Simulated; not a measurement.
# Li4In4S8, r2SCAN: a self-consistent calculation at fixed positions

Program: an electronic-structure code (development build), plane waves with its own PAW datasets. The cell is strained, with displaced atoms. It was generated, and needn't be a real material.

## Input

Lengths are in Å, energies in eV and positions fractional. Keys for the starting density, mixing and convergence are left out.

```yaml
crystal:
  lattice:
    - [6.414746, 0.054631, 0.057391]
    - [0.058116, 6.945745, -0.038219]
    - [0.071362, -0.044673, 8.319873]
  atoms:
    - { symbol: Li, position: [0.539099, 0.092719, 0.377592] }
    - { symbol: Li, position: [0.630296, 0.635911, 0.104277] }
    - { symbol: Li, position: [0.105085, 0.953656, 0.621944] }
    - { symbol: Li, position: [0.085323, 0.389371, 0.832497] }
    - { symbol: In, position: [0.038752, 0.429853, 0.368558] }
    - { symbol: In, position: [0.087718, 0.914328, 0.09796] }
    - { symbol: In, position: [0.568105, 0.582883, 0.601889] }
    - { symbol: In, position: [0.524605, 0.097992, 0.886991] }
    - { symbol: S, position: [0.192603, 0.609309, 0.12967] }
    - { symbol: S, position: [0.162883, 0.073301, 0.393701] }
    - { symbol: S, position: [0.665542, 0.39942, 0.909652] }
    - { symbol: S, position: [0.664694, 0.925822, 0.657571] }
    - { symbol: S, position: [0.696587, 0.461767, 0.377345] }
    - { symbol: S, position: [0.682602, 0.901882, 0.156169] }
    - { symbol: S, position: [0.184637, 0.567313, 0.69706] }
    - { symbol: S, position: [0.179639, 0.118713, 0.878] }
kpoints:
  mp_grid: { grid: [3, 3, 2], shift: [0.5, 0.0, 0.0] }
magnetization:
  spin_polarized: false
scf:
  occupations: { method: fermi_dirac }
  lower_state_search: "off"
hamiltonian:
  pseudopotentials: { kind: paw }
  xc: r2scan
basis:
  ecutwfc: 500
```

## Result

- Free energy: -30525.7667 eV per cell, -1907.8604 eV per atom (its zero depends on the PAW datasets)
- Energy extrapolated to zero smearing: -30525.7666 eV per cell
- Valence electrons: 112
- k-points at the start of the run: 10
- Spin: not polarised

Electrons near each atom are the smooth valence density's integral over a sphere (radii in Å: Li 1.40, In 1.40, S 1.32). The spheres may overlap, only waves up to 11 Å⁻¹ are summed, and the values aren't ionic charges.

| Atom | Electrons |
|---|---|
| Li 1 | 2.65 |
| Li 2 | 3.37 |
| Li 3 | 2.88 |
| Li 4 | 3.96 |
| In 5 | 11.48 |
| In 6 | 11.54 |
| In 7 | 11.52 |
| In 8 | 11.74 |
| S 9 | 5.42 |
| S 10 | 5.33 |
| S 11 | 5.38 |
| S 12 | 5.37 |
| S 13 | 5.66 |
| S 14 | 5.38 |
| S 15 | 5.36 |
| S 16 | 5.62 |

Long-wave Fourier components of the smooth valence density, as the integral over the cell of the density times exp(-iG·r), in electrons:

| h k l | d, Å | Re | Im |
|---|---|---|---|
| 0 0 1 | 8.319 | 3.15 | 0.78 |
| 0 1 0 | 6.945 | -0.77 | 0.37 |
| 1 0 0 | 6.413 | -1.17 | -2.64 |
| 0 1 -1 | 5.360 | 15.9 | -1.85 |
| 0 1 1 | 5.302 | 24.3 | 0.45 |
| 1 0 1 | 5.123 | -3.09 | -23.7 |
| 1 0 -1 | 5.036 | 2.10 | 14.6 |
| 1 1 0 | 4.752 | -3.69 | -5.76 |
| 1 -1 0 | 4.672 | -0.16 | -5.10 |
| 0 0 2 | 4.159 | 2.38 | 2.24 |
| 1 1 1 | 4.136 | 1.00 | 11.9 |
| 1 1 -1 | 4.117 | 6.87 | 12.9 |
| 1 -1 1 | 4.109 | -6.14 | -9.10 |
| 1 -1 -1 | 4.039 | -3.43 | -13.0 |

This state isn't known to be the ground state.
